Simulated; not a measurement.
# NbCrF6, PBE +U: a self-consistent calculation at fixed positions

Program: an electronic-structure code (development build), plane waves with its own PAW datasets. The cell is a slab in vacuum. It was generated, and needn't be a real material.

## Input

Lengths are in Å, energies in eV and positions fractional. Keys for the starting density, mixing and convergence are left out.

```yaml
crystal:
  lattice:
    - [5.765319, 0.0, 0.0]
    - [2.70339, -4.800642, 0.0]
    - [0.0, 0.0, 20.27497532]
  atoms:
    - { symbol: Nb, position: [0.70553, 0.852599, 0.52009245], spin: 1.0 }
    - { symbol: Cr, position: [0.422467, 0.470575, 0.41923602], spin: -3.0 }
    - { symbol: F, position: [0.815239, 0.003259, 0.57973623] }
    - { symbol: F, position: [0.88163, 0.476937, 0.57758838] }
    - { symbol: F, position: [0.589465, 0.662546, 0.47638224] }
    - { symbol: F, position: [0.575287, 0.158451, 0.46832611] }
    - { symbol: F, position: [0.415438, 0.953659, 0.58076398] }
    - { symbol: F, position: [0.07573, 0.685624, 0.48953096] }
kpoints:
  mp_grid: { grid: [4, 4, 1], shift: [0.0, 0.5, 0.0] }
magnetization:
  spin_polarized: true
scf:
  occupations: { method: fermi_dirac }
hamiltonian:
  pseudopotentials: { kind: paw }
  xc: pbe
  hubbard:
    projectors: all-electron-ortho-atomic
    sites:
      - { species: Cr, l: d, u_eff: 5.75 }
      - { species: Nb, l: d, u_eff: 2.87 }
efield:
  axis: 3
  dipole_correction: true
  amplitude: 0.006
basis:
  ecutwfc: 420
```

## Result

- Free energy: -12775.9745 eV per cell, -1596.9968 eV per atom (its zero depends on the PAW datasets)
- Energy extrapolated to zero smearing: -12775.9691 eV per cell
- Valence electrons: 69
- k-points at the start of the run: 8
- Spin: collinear
- Total spin moment of the cell: about -5.0 μB

Electrons near each atom are the smooth valence density's integral over a sphere (radii in Å: Nb 1.40, Cr 1.40, F 0.96). The spheres may overlap, only waves up to 11 Å⁻¹ are summed, and the values aren't ionic charges. The spin moments are the program's own, from other spheres that don't overlap.

| Atom | Electrons | Spin moment, μB |
|---|---|---|
| Nb 1 | 13.02 | -0.02 |
| Cr 2 | 13.41 | -3.22 |
| F 3 | 6.79 | 0.00 |
| F 4 | 6.63 | 0.01 |
| F 5 | 6.90 | 0.00 |
| F 6 | 6.92 | 0.00 |
| F 7 | 6.68 | 0.00 |
| F 8 | 6.74 | 0.00 |

Long-wave Fourier components of the smooth valence density, as its integral over the cell times exp(-iG·r), in electrons:

| h k l | d, Å | Re | Im |
|---|---|---|---|
| 0 0 1 | 20.275 | -63.7 | 2.27 |
| 0 0 2 | 10.137 | 49.4 | -3.72 |
| 0 0 3 | 6.758 | -30.2 | 3.68 |
| 0 0 4 | 5.069 | 11.2 | -1.89 |
| 1 0 0 | 5.024 | -16.6 | 14.1 |
| 1 0 1 | 4.876 | 8.95 | -6.58 |
| 1 0 -1 | 4.876 | 21.3 | -20.7 |
| 1 1 0 | 4.861 | -5.69 | 13.0 |
| 0 1 0 | 4.801 | -2.20 | 12.0 |
| 1 1 1 | 4.727 | 11.7 | -20.5 |
| 1 1 -1 | 4.727 | 0.25 | -4.23 |
| 0 1 1 | 4.671 | -0.60 | -2.85 |
| 0 1 -1 | 4.671 | 3.87 | -21.2 |
| 1 0 2 | 4.501 | -0.53 | 0.01 |

This state isn't known to be the ground state.
